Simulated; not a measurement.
# Yb2B4, r2SCAN: a self-consistent calculation at fixed positions

Program: an electronic-structure code (development build), plane waves with its own PAW datasets. The cell matches entry 1510855 of the Crystallography Open Database, at 1.005 times its volume per atom.

## Input

Lengths are in Å, energies in eV and positions fractional. Keys for the starting density, mixing and convergence are left out.

```yaml
crystal:
  lattice:
    - [1.62796856, 2.81972188, 0.0]
    - [-1.62796856, 2.81972188, 3.73797168]
    - [3.25593711, 0.0, 3.73797168]
  atoms:
    - { symbol: Yb, position: [0.0, 0.0, 0.0], spin: 1.0 }
    - { symbol: Yb, position: [0.5, 0.5, 0.5], spin: 1.0 }
    - { symbol: B, position: [0.25, 0.4167, 0.0833] }
    - { symbol: B, position: [0.75, 0.9167, 0.5833] }
    - { symbol: B, position: [0.24995, 0.08335, 0.41665] }
    - { symbol: B, position: [0.74995, 0.58335, 0.91665] }
kpoints:
  mp_grid: { grid: [6, 4, 4], shift: [0.5, 0.0, 0.0] }
magnetization:
  spin_polarized: true
scf:
  occupations: { method: fermi_dirac }
hamiltonian:
  pseudopotentials: { kind: paw }
  xc: r2scan
basis:
  ecutwfc: 500
```

## Result

- Free energy: -28240.9713 eV per cell, -4706.8286 eV per atom (its zero depends on the PAW datasets)
- Energy extrapolated to zero smearing: -28240.8701 eV per cell
- Valence electrons: 60
- k-points at the start of the run: 48
- Spin: collinear
- Total spin moment of the cell: about 0.9 μB

Electrons near each atom are the smooth valence density's integral over a sphere (radii in Å: Yb 1.40, B 1.15). The spheres may overlap, only waves up to 11 Å⁻¹ are summed, and the values aren't ionic charges. The spin moments are the program's own, from other spheres that don't overlap.

| Atom | Electrons | Spin moment, μB |
|---|---|---|
| Yb 1 | 22.29 | 0.49 |
| Yb 2 | 22.29 | 0.49 |
| B 3 | 3.03 | 0.00 |
| B 4 | 3.03 | 0.00 |
| B 5 | 3.03 | 0.00 |
| B 6 | 3.03 | 0.00 |

Long-wave Fourier components of the smooth valence density, as its integral over the cell times exp(-iG·r), in electrons:

| h k l | d, Å | Re | Im |
|---|---|---|---|
| 0 1 1 | 3.738 | 29.3 | 0.00 |
| 1 0 1 | 2.820 | 28.9 | 0.00 |
| 0 1 -1 | 2.820 | 28.9 | 0.00 |
| 1 1 0 | 2.820 | 28.9 | 0.00 |
| 1 -1 0 | 2.251 | 28.1 | 0.00 |
| 1 1 2 | 2.251 | 28.1 | 0.00 |
| 0 0 2 | 2.251 | 28.1 | 0.00 |
| 0 2 0 | 2.251 | 28.1 | 0.00 |
| 1 0 -1 | 2.251 | 28.1 | 0.00 |
| 1 2 1 | 2.251 | 28.1 | 0.00 |
| 0 2 2 | 1.869 | 23.0 | 0.00 |
| 1 -1 2 | 1.628 | 18.4 | 0.00 |
| 2 1 1 | 1.628 | 18.4 | 0.00 |
| 1 2 -1 | 1.628 | 18.4 | 0.00 |

This state isn't known to be the ground state.
